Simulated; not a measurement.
# Ba4O8Li2V2, r2SCAN: a self-consistent calculation at fixed positions

Program: an electronic-structure code (development build), plane waves with its own PAW datasets. The cell is disordered. It was generated, and needn't be a real material.

## Input

Lengths are in Å, energies in eV and positions fractional. Keys for the starting density, mixing and convergence are left out.

```yaml
crystal:
  lattice:
    - [6.270998, 0.480882, -0.071554]
    - [0.091976, 7.344218, -0.590975]
    - [0.896127, -0.68848, 6.632835]
  atoms:
    - { symbol: Ba, position: [0.039489, 0.518476, 0.294361] }
    - { symbol: Ba, position: [0.735903, 0.388163, 0.882211] }
    - { symbol: O, position: [0.132431, 0.464597, 0.664983] }
    - { symbol: O, position: [0.454594, 0.662111, 0.117988] }
    - { symbol: O, position: [0.353026, 0.233477, 0.05529] }
    - { symbol: O, position: [0.32784, 0.992063, 0.378596] }
    - { symbol: O, position: [0.223055, 0.825917, 0.20138] }
    - { symbol: O, position: [0.24592, 0.960389, 0.989757] }
    - { symbol: Li, position: [0.124967, 0.694377, 0.917817] }
    - { symbol: Li, position: [0.511502, 0.819148, 0.55744] }
    - { symbol: Ba, position: [0.547227, 0.318758, 0.392186] }
    - { symbol: Ba, position: [0.678415, 0.921555, 0.981392] }
    - { symbol: O, position: [0.609489, 0.088673, 0.654409] }
    - { symbol: O, position: [0.22165, 0.691967, 0.603374] }
    - { symbol: V, position: [0.954058, 0.939013, 0.54933] }
    - { symbol: V, position: [0.238066, 0.176003, 0.737903] }
kpoints:
  mp_grid: { grid: [3, 3, 3], shift: [0.0, 0.5, 0.0] }
magnetization:
  spin_polarized: false
scf:
  occupations: { method: fermi_dirac }
  lower_state_search: "off"
hamiltonian:
  pseudopotentials: { kind: paw }
  xc: r2scan
basis:
  ecutwfc: 500
```

## Result

- Free energy: -34640.1878 eV per cell, -2165.0117 eV per atom (its zero depends on the PAW datasets)
- Energy extrapolated to zero smearing: -34639.9630 eV per cell
- Valence electrons: 120
- k-points at the start of the run: 14
- Spin: not polarised

Electrons near each atom are the smooth valence density's integral over a sphere (radii in Å: Ba 1.40, O 0.95, Li 1.40, V 1.40). The spheres may overlap, only waves up to 11 Å⁻¹ are summed, and the values aren't ionic charges.

| Atom | Electrons |
|---|---|
| Ba 1 | 7.40 |
| Ba 2 | 7.42 |
| O 3 | 5.49 |
| O 4 | 5.47 |
| O 5 | 5.51 |
| O 6 | 5.43 |
| O 7 | 5.36 |
| O 8 | 5.40 |
| Li 9 | 2.88 |
| Li 10 | 2.78 |
| Ba 11 | 7.39 |
| Ba 12 | 7.38 |
| O 13 | 5.59 |
| O 14 | 5.49 |
| V 15 | 11.64 |
| V 16 | 11.63 |

Long-wave Fourier components of the smooth valence density, as its integral over the cell times exp(-iG·r), in electrons:

| h k l | d, Å | Re | Im |
|---|---|---|---|
| 0 1 0 | 7.203 | 15.1 | -1.89 |
| 0 0 1 | 6.561 | -4.78 | 9.66 |
| 1 0 0 | 6.209 | -2.84 | -24.2 |
| 0 1 -1 | 5.392 | -15.8 | -7.26 |
| 1 1 0 | 4.989 | -1.19 | 6.03 |
| 1 0 1 | 4.841 | -13.0 | 8.16 |
| 1 -1 0 | 4.461 | -6.84 | -12.6 |
| 0 1 1 | 4.445 | 8.23 | 6.01 |
| 1 0 -1 | 4.238 | -9.70 | -6.84 |
| 1 -1 1 | 4.122 | -4.72 | 5.68 |
| 1 1 -1 | 4.022 | -0.14 | -6.09 |
| 1 1 1 | 3.922 | -9.55 | -21.1 |
| 0 2 0 | 3.602 | 5.26 | 5.44 |
| 0 2 -1 | 3.448 | -16.1 | -0.22 |

This state isn't known to be the ground state.
